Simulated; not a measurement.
# Hg2Gd2Se6Cs2, PBE: a self-consistent calculation at fixed positions

Program: an electronic-structure code (development build), plane waves with its own PAW datasets. The cell is a crystal's, with a point defect. It was generated, and needn't be a real material.

## Input

Lengths are in Å, energies in eV and positions fractional. Keys for the starting density, mixing and convergence are left out.

```yaml
crystal:
  lattice:
    - [4.123468, 0.035649, -0.102974]
    - [1.995575, -8.22484, -0.04429]
    - [0.267543, 0.010075, -11.830862]
  atoms:
    - { symbol: Hg, position: [0.464541, 0.128739, 0.758102] }
    - { symbol: Hg, position: [0.58533, 0.924186, 0.261465] }
    - { symbol: Gd, position: [0.016605, 0.987304, 0.013929] }
    - { symbol: Se, position: [0.982556, 0.000621, 0.504105] }
    - { symbol: Cs, position: [0.828974, 0.51688, 0.742338] }
    - { symbol: Cs, position: [0.283493, 0.447714, 0.22099] }
    - { symbol: Se, position: [0.333083, 0.248099, 0.944521] }
    - { symbol: Gd, position: [0.645381, 0.740038, 0.453908] }
    - { symbol: Se, position: [0.571097, 0.805021, 0.023745] }
    - { symbol: Se, position: [0.340796, 0.295198, 0.515863] }
    - { symbol: Se, position: [0.070822, 0.893774, 0.774709] }
    - { symbol: Se, position: [0.959874, 0.128279, 0.234155] }
kpoints:
  mp_grid: { grid: [5, 3, 2], shift: [0.5, 0.5, 0.0] }
magnetization:
  spin_polarized: false
scf:
  occupations: { method: fermi_dirac }
  lower_state_search: "off"
hamiltonian:
  pseudopotentials: { kind: paw }
  xc: pbe
basis:
  ecutwfc: 420
```

## Result

- Free energy: -90439.8190 eV per cell, -7536.6516 eV per atom (its zero depends on the PAW datasets)
- Energy extrapolated to zero smearing: -90438.9063 eV per cell
- Valence electrons: 190
- k-points at the start of the run: 16
- Spin: not polarised

Electrons near each atom are the smooth valence density's integral over a sphere (radii in Å: Hg 1.40, Gd 1.40, Se 1.40, Cs 1.40). The spheres may overlap, only waves up to 11 Å⁻¹ are summed, and the values aren't ionic charges.

| Atom | Electrons |
|---|---|
| Hg 1 | 18.55 |
| Hg 2 | 18.68 |
| Gd 3 | 16.00 |
| Se 4 | 14.76 |
| Cs 5 | 6.69 |
| Cs 6 | 6.70 |
| Se 7 | 15.06 |
| Gd 8 | 15.81 |
| Se 9 | 15.17 |
| Se 10 | 14.70 |
| Se 11 | 14.87 |
| Se 12 | 15.04 |

Long-wave Fourier components of the smooth valence density, as its integral over the cell times exp(-iG·r), in electrons:

| h k l | d, Å | Re | Im |
|---|---|---|---|
| 0 0 1 | 11.820 | 4.33 | -1.39 |
| 0 1 0 | 8.242 | 68.8 | -6.04 |
| 0 1 -1 | 6.764 | 0.62 | 3.60 |
| 0 1 1 | 6.757 | 24.3 | -5.62 |
| 0 0 2 | 5.910 | 5.95 | 9.98 |
| 0 1 -2 | 4.806 | -4.65 | 5.66 |
| 0 1 2 | 4.800 | -9.73 | 11.7 |
| 0 2 0 | 4.121 | -1.94 | 14.5 |
| 1 0 0 | 4.012 | -9.82 | -4.49 |
| 1 1 0 | 3.981 | -20.3 | 5.59 |
| 0 0 3 | 3.940 | -12.9 | -2.84 |
| 0 2 -1 | 3.893 | -5.24 | 9.71 |
| 0 2 1 | 3.890 | 7.55 | -2.17 |
| 1 0 1 | 3.855 | 19.2 | -7.97 |

This state isn't known to be the ground state.
